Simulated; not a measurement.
# Sn2Co2O6, a composed functional: a self-consistent calculation at fixed positions

Program: an electronic-structure code (development build), plane waves with its own PAW datasets. The cell is a known structure type with other elements put in, at an estimated volume. It was generated, and needn't be a real material.

## Input

Lengths are in Å, energies in eV and positions fractional. Keys for the starting density, mixing and convergence are left out.

```yaml
crystal:
  lattice:
    - [3.333559, 0.0, 0.0]
    - [-1.66678, 2.886951, 0.0]
    - [0.0, 0.0, 12.199004]
  atoms:
    - { symbol: Sn, position: [0.0, 0.0, 0.0] }
    - { symbol: Sn, position: [0.0, 0.0, 0.5] }
    - { symbol: Co, position: [0.66667, 0.33333, 0.25] }
    - { symbol: Co, position: [0.33333, 0.66667, 0.75] }
    - { symbol: O, position: [0.66667, 0.33333, 0.085] }
    - { symbol: O, position: [0.33333, 0.66667, 0.585] }
    - { symbol: O, position: [0.66667, 0.33333, 0.415] }
    - { symbol: O, position: [0.33333, 0.66667, 0.915] }
    - { symbol: O, position: [0.0, 0.0, 0.25] }
    - { symbol: O, position: [0.0, 0.0, 0.75] }
kpoints:
  mp_grid: { grid: [6, 6, 2], shift: [0.0, 0.0, 0.0] }
magnetization:
  spin_polarized: false
scf:
  occupations: { method: fermi_dirac, width: 0.0891 }
  lower_state_search: "off"
hamiltonian:
  pseudopotentials: { kind: paw }
  xc: { exchange: { rpbe: 0.35, slater: 0.65 }, correlation: pbesol }
total_charge: -1
basis:
  ecutwfc: 420
```

## Result

- Free energy: -25278.6796 eV per cell, -2527.8680 eV per atom (its zero depends on the PAW datasets)
- Energy extrapolated to zero smearing: -25278.6086 eV per cell
- Valence electrons: 99
- k-points at the start of the run: 14
- Spin: not polarised

Electrons near each atom are the smooth valence density's integral over a sphere (radii in Å: Sn 1.40, Co 1.39, O 0.95). The spheres may overlap, only waves up to 11 Å⁻¹ are summed, and the values aren't ionic charges.

| Atom | Electrons |
|---|---|
| Sn 1 | 12.54 |
| Sn 2 | 12.54 |
| Co 3 | 17.27 |
| Co 4 | 17.27 |
| O 5 | 5.68 |
| O 6 | 5.68 |
| O 7 | 5.68 |
| O 8 | 5.68 |
| O 9 | 5.62 |
| O 10 | 5.62 |

Long-wave Fourier components of the smooth valence density, as its integral over the cell times exp(-iG·r), in electrons:

| h k l | d, Å | Re | Im |
|---|---|---|---|
| 0 0 2 | 6.099 | -8.03 | 0.00 |
| 0 0 4 | 3.050 | 41.1 | 0.00 |
| 1 0 0 | 2.887 | 3.41 | 0.00 |
| 0 1 0 | 2.887 | 3.41 | 0.00 |
| 1 -1 0 | 2.887 | 3.41 | 0.00 |
| 1 0 1 | 2.809 | 28.4 | 0.00 |
| 1 0 -1 | 2.809 | -28.4 | 0.00 |
| 0 1 1 | 2.809 | -28.4 | 0.00 |
| 0 1 -1 | 2.809 | 28.4 | 0.00 |
| 1 -1 1 | 2.809 | -28.4 | 0.00 |
| 1 -1 -1 | 2.809 | 28.4 | 0.00 |
| 0 1 2 | 2.609 | 14.0 | 0.00 |
| 0 1 -2 | 2.609 | 14.0 | 0.00 |
| 1 0 2 | 2.609 | 14.0 | 0.00 |

This state isn't known to be the ground state.
